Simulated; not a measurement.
# Mo8N4, r2SCAN: a self-consistent calculation at fixed positions

Program: an electronic-structure code (development build), plane waves with its own PAW datasets. The cell is a slab in vacuum. It was generated, and needn't be a real material.

## Input

Lengths are in Å, energies in eV and positions fractional. Keys for the starting density, mixing and convergence are left out.

```yaml
crystal:
  lattice:
    - [8.157248, 0.0, 0.0]
    - [1.170159, 4.115861, 0.0]
    - [0.0, 0.0, 21.28205692]
  atoms:
    - { symbol: Mo, position: [0.532747, 0.269189, 0.40973567] }
    - { symbol: Mo, position: [0.03046, 0.997526, 0.5020498] }
    - { symbol: Mo, position: [0.41411, 0.793026, 0.47844982] }
    - { symbol: Mo, position: [0.869173, 0.561375, 0.60060252] }
    - { symbol: Mo, position: [0.176723, 0.414196, 0.42277515] }
    - { symbol: Mo, position: [0.646708, 0.171546, 0.52862195] }
    - { symbol: Mo, position: [0.802172, 0.59278, 0.44381953] }
    - { symbol: Mo, position: [0.264514, 0.382687, 0.56395652] }
    - { symbol: "N", position: [0.166187, 0.87445, 0.41805721] }
    - { symbol: "N", position: [0.63722, 0.679453, 0.52993244] }
    - { symbol: "N", position: [0.551485, 0.689485, 0.39939749] }
    - { symbol: "N", position: [0.03751, 0.46258, 0.51011074] }
kpoints:
  mp_grid: { grid: [3, 5, 1], shift: [0.5, 0.0, 0.0] }
magnetization:
  spin_polarized: false
scf:
  occupations: { method: fermi_dirac }
  lower_state_search: "off"
hamiltonian:
  pseudopotentials: { kind: paw }
  xc: r2scan
efield:
  axis: 3
  dipole_correction: true
  amplitude: -0.025
basis:
  ecutwfc: 500
```

## Result

- Free energy: -41267.3246 eV per cell, -3438.9437 eV per atom (its zero depends on the PAW datasets)
- Energy extrapolated to zero smearing: -41267.0766 eV per cell
- Valence electrons: 132
- k-points at the start of the run: 8
- Spin: not polarised

Electrons near each atom are the smooth valence density's integral over a sphere (radii in Å: Mo 1.40, N 1.02). The spheres may overlap, only waves up to 11 Å⁻¹ are summed, and the values aren't ionic charges.

| Atom | Electrons |
|---|---|
| Mo 1 | 12.89 |
| Mo 2 | 12.68 |
| Mo 3 | 12.82 |
| Mo 4 | 12.17 |
| Mo 5 | 12.72 |
| Mo 6 | 12.54 |
| Mo 7 | 12.45 |
| Mo 8 | 12.31 |
| N 9 | 4.87 |
| N 10 | 4.92 |
| N 11 | 5.05 |
| N 12 | 5.00 |

Long-wave Fourier components of the smooth valence density, as its integral over the cell times exp(-iG·r), in electrons:

| h k l | d, Å | Re | Im |
|---|---|---|---|
| 0 0 1 | 21.282 | -120 | -8.42 |
| 0 0 2 | 10.641 | 88.1 | 14.3 |
| 1 0 0 | 7.846 | -1.95 | 0.90 |
| 1 0 1 | 7.362 | -2.98 | 8.18 |
| 1 0 -1 | 7.362 | 6.26 | -8.97 |
| 0 0 3 | 7.094 | -48.1 | -15.8 |
| 1 0 2 | 6.315 | 6.40 | -13.6 |
| 1 0 -2 | 6.315 | -7.95 | 12.2 |
| 0 0 4 | 5.321 | 12.3 | 12.6 |
| 1 0 3 | 5.262 | -7.10 | 12.3 |
| 1 0 -3 | 5.262 | 6.33 | -9.70 |
| 1 0 4 | 4.404 | 5.33 | -4.69 |
| 1 0 -4 | 4.404 | -2.34 | 3.43 |
| 0 0 5 | 4.256 | 10.7 | -5.95 |

This state isn't known to be the ground state.
